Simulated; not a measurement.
# Cu2Sc2Ge4, PBE: a self-consistent calculation at fixed positions

Program: an electronic-structure code (development build), plane waves with its own PAW datasets. The cell is a known structure type with other elements put in, at an estimated volume. It was generated, and needn't be a real material.

## Input

Lengths are in Å, energies in eV and positions fractional. Keys for the starting density, mixing and convergence are left out.

```yaml
crystal:
  lattice:
    - [3.58535174, 0.0, 0.0]
    - [1.79262064, 3.10510544, 0.0]
    - [0.0, 0.0, 12.71739828]
  atoms:
    - { symbol: Cu, position: [0.6666, 0.6667, 0.25], spin: 1, spin_axis: [-0.83027, 0.51658, -0.2093] }
    - { symbol: Cu, position: [0.3333, 0.3333, 0.75], spin: 1, spin_axis: [0.06558, -0.4365, 0.89731] }
    - { symbol: Sc, position: [0.0, 0.0, 0.0] }
    - { symbol: Sc, position: [0.0, 0.0, 0.5] }
    - { symbol: Ge, position: [0.6666, 0.6667, 0.08943] }
    - { symbol: Ge, position: [0.3333, 0.3333, 0.58943] }
    - { symbol: Ge, position: [0.6666, 0.6667, 0.41057] }
    - { symbol: Ge, position: [0.3333, 0.3334, 0.91057] }
kpoints:
  mp_grid: { grid: [6, 6, 2], shift: [0.0, 0.0, 0.0] }
magnetization:
  noncollinear: true
  spin_orbit: false
scf:
  occupations: { method: fermi_dirac }
hamiltonian:
  pseudopotentials: { kind: paw }
  xc: pbe
basis:
  ecutwfc: 420
```

## Result

- Free energy: -34691.3949 eV per cell, -4336.4244 eV per atom (its zero depends on the PAW datasets)
- Energy extrapolated to zero smearing: -34691.3141 eV per cell
- Valence electrons: 116
- k-points at the start of the run: 40
- Spin: spinor wavefunctions, with every site's spin moment under 0.01 μB

Electrons near each atom are the smooth valence density's integral over a sphere (radii in Å: Cu 1.40, Sc 1.40, Ge 1.40). The spheres may overlap, only waves up to 11 Å⁻¹ are summed, and the values aren't ionic charges.

| Atom | Electrons |
|---|---|
| Cu 1 | 18.93 |
| Cu 2 | 18.93 |
| Sc 3 | 10.51 |
| Sc 4 | 10.51 |
| Ge 5 | 13.65 |
| Ge 6 | 13.65 |
| Ge 7 | 13.65 |
| Ge 8 | 13.65 |

Long-wave Fourier components of the smooth valence density, as its integral over the cell times exp(-iG·r), in electrons:

| h k l | d, Å | Re | Im |
|---|---|---|---|
| 0 0 2 | 6.359 | 5.52 | 0.00 |
| 0 0 4 | 3.179 | 18.5 | 0.00 |
| 0 1 0 | 3.105 | -21.3 | 0.00 |
| 1 0 0 | 3.105 | -21.3 | -0.01 |
| 1 1 0 | 3.105 | -21.3 | -0.01 |
| 0 1 1 | 3.017 | 43.1 | 0.00 |
| 0 1 -1 | 3.017 | -43.2 | 0.01 |
| 1 0 1 | 3.016 | 43.1 | 0.01 |
| 1 0 -1 | 3.016 | -43.1 | -0.01 |
| 1 1 1 | 3.016 | -43.1 | -0.01 |
| 1 1 -1 | 3.016 | 43.2 | 0.01 |
| 0 1 2 | 2.790 | 18.0 | 0.00 |
| 0 1 -2 | 2.790 | 18.0 | 0.01 |
| 1 0 2 | 2.790 | 18.0 | 0.00 |

This state isn't known to be the ground state.
